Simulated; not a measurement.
# Hg2I3, r2SCAN: a self-consistent calculation at fixed positions

Program: an electronic-structure code (development build), plane waves with its own PAW datasets. The cell is a crystal's, with a point defect. It was generated, and needn't be a real material.

## Input

Lengths are in Å, energies in eV and positions fractional. Keys for the starting density, mixing and convergence are left out.

```yaml
crystal:
  lattice:
    - [4.399887, -0.016396, 0.008975]
    - [-0.016396, 4.338347, -0.006119]
    - [0.025462, -0.01736, 12.419807]
  atoms:
    - { symbol: Hg, position: [0.967638, 0.042879, 0.985191] }
    - { symbol: Hg, position: [0.502174, 0.492987, 0.476397] }
    - { symbol: I, position: [0.02339, 0.448295, 0.150417] }
    - { symbol: I, position: [0.529198, 0.004399, 0.389313] }
    - { symbol: I, position: [0.515607, 0.956779, 0.858405] }
kpoints:
  mp_grid: { grid: [4, 4, 2], shift: [0.0, 0.5, 0.0] }
magnetization:
  spin_polarized: false
scf:
  occupations: { method: fermi_dirac, width: 0.048 }
hamiltonian:
  pseudopotentials: { kind: paw }
  xc: r2scan
basis:
  ecutwfc: 500
```

## Result

- Free energy: -50238.2253 eV per cell, -10047.6451 eV per atom (its zero depends on the PAW datasets)
- Energy extrapolated to zero smearing: -50238.2161 eV per cell
- Valence electrons: 91
- k-points at the start of the run: 16
- Spin: not polarised

Electrons near each atom are the smooth valence density's integral over a sphere (radii in Å: Hg 1.40, I 1.40). The spheres may overlap, only waves up to 11 Å⁻¹ are summed, and the values aren't ionic charges.

| Atom | Electrons |
|---|---|
| Hg 1 | 18.59 |
| Hg 2 | 18.85 |
| I 3 | 15.07 |
| I 4 | 15.34 |
| I 5 | 15.12 |

Long-wave Fourier components of the smooth valence density, as its integral over the cell times exp(-iG·r), in electrons:

| h k l | d, Å | Re | Im |
|---|---|---|---|
| 0 0 1 | 12.420 | 7.50 | -12.1 |
| 0 0 2 | 6.210 | 29.1 | 23.2 |
| 1 0 0 | 4.400 | -13.3 | 5.14 |
| 0 1 0 | 4.338 | 12.4 | -5.93 |
| 1 0 1 | 4.152 | 37.7 | -7.54 |
| 1 0 -1 | 4.142 | 40.2 | 9.16 |
| 0 0 3 | 4.140 | -16.2 | -11.3 |
| 0 1 -1 | 4.099 | 26.4 | -17.9 |
| 0 1 1 | 4.092 | 14.8 | 11.2 |
| 1 0 2 | 3.597 | -8.58 | -31.3 |
| 1 0 -2 | 3.583 | 2.21 | 38.5 |
| 0 1 -2 | 3.561 | 8.41 | -34.8 |
| 0 1 2 | 3.552 | -2.22 | 27.2 |
| 0 0 4 | 3.105 | -5.08 | 17.5 |

This state isn't known to be the ground state.
